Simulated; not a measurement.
# Sm2N2, PBE: a self-consistent calculation at fixed positions

Program: an electronic-structure code (development build), plane waves with its own PAW datasets. The cell is a known structure type with other elements put in, at an estimated volume. It was generated, and needn't be a real material.

## Input

Lengths are in Å, energies in eV and positions fractional. Keys for the starting density, mixing and convergence are left out.

```yaml
crystal:
  lattice:
    - [2.44084701, 2.44084701, 0.0]
    - [-2.44084701, 2.44084701, 0.0]
    - [0.0, 0.0, 4.88169403]
  symmetry: { detect: false, time_reversal: true }
  atoms:
    - { symbol: Sm, position: [0.0, 0.0, 0.0], spin: 5.0 }
    - { symbol: Sm, position: [0.5, 0.5, 0.5], spin: 5.0 }
    - { symbol: "N", position: [0.0, 0.0, 0.5] }
    - { symbol: "N", position: [0.5, 0.5, 0.0] }
kpoints:
  mp_grid: { grid: [5, 5, 4], shift: [0.5, 0.5, 0.5] }
magnetization:
  spin_polarized: true
scf:
  occupations: { method: fermi_dirac, width: 0.0969 }
hamiltonian:
  pseudopotentials: { kind: paw }
  xc: pbe
basis:
  ecutwfc: 420
```

## Result

- Free energy: -17261.3618 eV per cell, -4315.3405 eV per atom (its zero depends on the PAW datasets)
- Energy extrapolated to zero smearing: -17261.1814 eV per cell
- Valence electrons: 42
- k-points at the start of the run: 50
- Spin: collinear
- Total spin moment of the cell: about 10.0 μB

Electrons near each atom are the smooth valence density's integral over a sphere (radii in Å: Sm 1.40, N 1.02). The spheres may overlap, only waves up to 11 Å⁻¹ are summed, and the values aren't ionic charges. The spin moments are the program's own, from other spheres that don't overlap.

| Atom | Electrons | Spin moment, μB |
|---|---|---|
| Sm 1 | 13.92 | 5.00 |
| Sm 2 | 13.92 | 5.00 |
| N 3 | 4.84 | -0.32 |
| N 4 | 4.84 | -0.31 |

Long-wave Fourier components of the smooth valence density, as its integral over the cell times exp(-iG·r), in electrons:

| h k l | d, Å | Re | Im |
|---|---|---|---|
| 0 1 1 | 2.818 | 9.69 | 0.00 |
| 0 1 -1 | 2.818 | 9.69 | 0.00 |
| 1 0 1 | 2.818 | 9.69 | 0.00 |
| 1 0 -1 | 2.818 | 9.69 | 0.00 |
| 0 0 2 | 2.441 | 19.5 | 0.00 |
| 1 1 0 | 2.441 | 19.5 | 0.00 |
| 1 -1 0 | 2.441 | 19.5 | 0.00 |
| 1 1 2 | 1.726 | 10.4 | 0.00 |
| 1 1 -2 | 1.726 | 10.4 | 0.00 |
| 1 -1 2 | 1.726 | 10.4 | 0.00 |
| 1 -1 -2 | 1.726 | 10.4 | 0.00 |
| 0 2 0 | 1.726 | 10.4 | 0.00 |
| 2 0 0 | 1.726 | 10.4 | 0.00 |
| 0 1 3 | 1.472 | 3.01 | 0.00 |

This state isn't known to be the ground state. An open f shell has many self-consistent states, and a run often ends in a higher one.
